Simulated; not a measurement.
# Pb4Li4, a composed functional: a self-consistent calculation at fixed positions

Program: an electronic-structure code (development build), plane waves with its own PAW datasets. The cell is strained, with displaced atoms. It was generated, and needn't be a real material.

## Input

Lengths are in Å, energies in eV and positions fractional. Keys for the starting density, mixing and convergence are left out.

```yaml
crystal:
  lattice:
    - [4.947772, 2.788323, -2.324271]
    - [-0.116538, 5.54942, 2.004519]
    - [2.267103, -1.456598, 4.061449]
  atoms:
    - { symbol: Pb, position: [0.992562, 0.989515, 0.030652] }
    - { symbol: Pb, position: [0.525978, 0.492716, 0.983357] }
    - { symbol: Pb, position: [0.775896, 0.725592, 0.519055] }
    - { symbol: Pb, position: [0.265666, 0.272364, 0.499595] }
    - { symbol: Li, position: [0.758985, 0.264432, 0.549955] }
    - { symbol: Li, position: [0.233145, 0.731629, 0.500683] }
    - { symbol: Li, position: [0.002607, 0.492295, 0.936478] }
    - { symbol: Li, position: [0.513382, 0.977143, 0.004726] }
kpoints:
  mp_grid: { grid: [3, 3, 4], shift: [0.0, 0.5, 0.5] }
magnetization:
  spin_polarized: false
scf:
  occupations: { method: gaussian, width: 0.081 }
  lower_state_search: "off"
hamiltonian:
  pseudopotentials: { kind: paw }
  xc:
    exchange: { pbe: { weight: 1.0, kappa: 0.72, mu: 0.1713 } }
    correlation: { pbe: { weight: 1.0, beta: 0.0689 } }
basis:
  ecutwfc: 420
```

## Result

- Free energy: -48095.2508 eV per cell, -6011.9063 eV per atom (its zero depends on the PAW datasets)
- Energy extrapolated to zero smearing: -48095.2430 eV per cell
- Valence electrons: 68
- k-points at the start of the run: 18
- Spin: not polarised

Electrons near each atom are the smooth valence density's integral over a sphere (radii in Å: Pb 1.40, Li 1.40). The spheres may overlap, only waves up to 11 Å⁻¹ are summed, and the values aren't ionic charges.

| Atom | Electrons |
|---|---|
| Pb 1 | 12.05 |
| Pb 2 | 12.07 |
| Pb 3 | 12.10 |
| Pb 4 | 12.06 |
| Li 5 | 2.75 |
| Li 6 | 2.75 |
| Li 7 | 2.82 |
| Li 8 | 2.65 |

Long-wave Fourier components of the smooth valence density, as its integral over the cell times exp(-iG·r), in electrons:

| h k l | d, Å | Re | Im |
|---|---|---|---|
| 1 0 0 | 5.869 | 1.31 | 2.51 |
| 0 1 0 | 5.660 | -3.91 | 0.45 |
| 0 0 1 | 4.859 | -0.27 | 1.92 |
| 1 1 0 | 4.811 | 0.08 | 2.53 |
| 1 0 -1 | 3.894 | 0.76 | 3.97 |
| 0 1 1 | 3.715 | 2.83 | -3.42 |
| 0 1 -1 | 3.660 | 3.27 | 4.09 |
| 1 0 1 | 3.608 | -2.79 | 0.70 |
| 1 -1 0 | 3.597 | 26.6 | -3.84 |
| 1 1 -1 | 3.509 | 26.0 | -0.66 |
| 1 1 1 | 3.335 | 25.5 | -4.22 |
| 1 -1 -1 | 2.973 | -0.22 | 1.98 |
| 2 1 0 | 2.971 | 2.33 | 2.89 |
| 2 0 0 | 2.934 | 0.13 | 1.53 |

This state isn't known to be the ground state.
